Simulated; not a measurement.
# GeSrLi2S3, r2SCAN with spin-orbit coupling: a self-consistent calculation at fixed positions

Program: an electronic-structure code (development build), plane waves with its own PAW datasets. The cell is a crystal's, with a point defect. It was generated, and needn't be a real material.

## Input

Lengths are in Å, energies in eV and positions fractional. Keys for the starting density, mixing and convergence are left out.

```yaml
crystal:
  lattice:
    - [-3.236939, 3.325034, 3.920542]
    - [3.154237, -3.227282, 3.768781]
    - [3.274698, 3.265041, -3.838333]
  atoms:
    - { symbol: Ge, position: [0.983176, 0.98502, 0.965394] }
    - { symbol: Sr, position: [0.508218, 0.510777, 0.989543] }
    - { symbol: Li, position: [0.247577, 0.707888, 0.471498] }
    - { symbol: Li, position: [0.764384, 0.216057, 0.513176] }
    - { symbol: S, position: [0.012883, 0.070509, 0.414587] }
    - { symbol: S, position: [0.991404, 0.375401, 0.995253] }
    - { symbol: S, position: [0.379822, 0.954728, 0.988367] }
kpoints:
  mp_grid: { grid: [4, 4, 4], shift: [0.5, 0.5, 0.0] }
magnetization:
  noncollinear: true
  spin_orbit: true
scf:
  occupations: { method: fermi_dirac, width: 0.0912 }
hamiltonian:
  pseudopotentials: { kind: paw_fr }
  xc: r2scan
basis:
  ecutwfc: 500
```

## Result

- Free energy: -10985.8707 eV per cell, -1569.4101 eV per atom (its zero depends on the PAW datasets)
- Energy extrapolated to zero smearing: -10985.8706 eV per cell
- Valence electrons: 48
- k-points at the start of the run: 32
- Spin: spinor wavefunctions, with every site's spin moment under 0.01 μB

Electrons near each atom are the smooth valence density's integral over a sphere (radii in Å: Ge 1.40, Sr 1.40, Li 1.40, S 1.32). The spheres may overlap, only waves up to 11 Å⁻¹ are summed, and the values aren't ionic charges.

| Atom | Electrons |
|---|---|
| Ge 1 | 12.93 |
| Sr 2 | 7.98 |
| Li 3 | 2.68 |
| Li 4 | 3.21 |
| S 5 | 5.41 |
| S 6 | 5.49 |
| S 7 | 5.37 |

Long-wave Fourier components of the smooth valence density, as its integral over the cell times exp(-iG·r), in electrons:

| h k l | d, Å | Re | Im |
|---|---|---|---|
| 1 0 0 | 5.066 | 11.0 | -1.62 |
| 1 0 -1 | 4.984 | 2.28 | -0.66 |
| 0 1 -1 | 4.941 | 2.91 | 1.11 |
| 0 1 0 | 4.879 | 10.0 | -2.26 |
| 0 0 1 | 4.628 | 18.7 | 1.03 |
| 1 -1 0 | 4.573 | 10.9 | 3.96 |
| 1 1 -1 | 3.843 | 5.90 | -4.25 |
| 1 -1 1 | 3.294 | 11.6 | -0.01 |
| 1 -1 -1 | 3.214 | 10.3 | -2.24 |
| 2 0 -1 | 2.991 | 18.8 | 3.48 |
| 1 1 0 | 2.960 | 16.4 | -3.23 |
| 1 1 -2 | 2.954 | 13.9 | -9.58 |
| 0 2 -1 | 2.895 | 18.9 | 6.76 |
| 1 0 1 | 2.763 | 2.27 | 0.44 |

This state isn't known to be the ground state.
